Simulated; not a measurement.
# NdSi6, PBE: a self-consistent calculation at fixed positions

Program: an electronic-structure code (development build), plane waves with its own PAW datasets. The cell is a known structure type with other elements put in, at an estimated volume. It was generated, and needn't be a real material.

## Input

Lengths are in Å, energies in eV and positions fractional. Keys for the starting density, mixing and convergence are left out.

```yaml
crystal:
  lattice:
    - [4.974864, 0.0, 0.0]
    - [0.0, 4.974864, 0.0]
    - [0.0, 0.0, 4.974864]
  atoms:
    - { symbol: Nd, position: [0.0, 0.0, 0.0] }
    - { symbol: Si, position: [0.5, 0.5, 0.207] }
    - { symbol: Si, position: [0.5, 0.5, 0.793] }
    - { symbol: Si, position: [0.207, 0.5, 0.5] }
    - { symbol: Si, position: [0.793, 0.5, 0.5] }
    - { symbol: Si, position: [0.5, 0.207, 0.5] }
    - { symbol: Si, position: [0.5, 0.793, 0.5] }
kpoints:
  mp_grid: { grid: [4, 4, 4], shift: [0.0, 0.0, 0.0] }
magnetization:
  spin_polarized: false
scf:
  occupations: { method: tetrahedron }
  lower_state_search: "off"
hamiltonian:
  pseudopotentials: { kind: paw }
  xc: pbe
basis:
  ecutwfc: 420
```

## Result

- Free energy: -11130.1547 eV per cell, -1590.0221 eV per atom (its zero depends on the PAW datasets)
- Valence electrons: 38
- k-points at the start of the run: 10
- Spin: not polarised

Electrons near each atom are the smooth valence density's integral over a sphere (radii in Å: Nd 1.40, Si 1.40). The spheres may overlap, only waves up to 11 Å⁻¹ are summed, and the values aren't ionic charges.

| Atom | Electrons |
|---|---|
| Nd 1 | 11.42 |
| Si 2 | 4.91 |
| Si 3 | 4.91 |
| Si 4 | 4.91 |
| Si 5 | 4.91 |
| Si 6 | 4.91 |
| Si 7 | 4.91 |

Long-wave Fourier components of the smooth valence density, as its integral over the cell times exp(-iG·r), in electrons:

| h k l | d, Å | Re | Im |
|---|---|---|---|
| 0 0 1 | 4.975 | 1.19 | 0.00 |
| 0 1 0 | 4.975 | 1.19 | 0.00 |
| 1 0 0 | 4.975 | 1.19 | 0.00 |
| 0 1 1 | 3.518 | 9.39 | 0.00 |
| 0 1 -1 | 3.518 | 9.39 | 0.00 |
| 1 0 1 | 3.518 | 9.39 | 0.00 |
| 1 0 -1 | 3.518 | 9.39 | 0.00 |
| 1 1 0 | 3.518 | 9.39 | 0.00 |
| 1 -1 0 | 3.518 | 9.39 | 0.00 |
| 1 1 1 | 2.872 | 7.54 | 0.00 |
| 1 1 -1 | 2.872 | 7.54 | 0.00 |
| 1 -1 1 | 2.872 | 7.54 | 0.00 |
| 1 -1 -1 | 2.872 | 7.54 | 0.00 |
| 0 0 2 | 2.487 | 6.61 | 0.00 |

A later search on this cell and these settings reached a state 2.6 meV per atom lower, so the state above isn't the ground state.
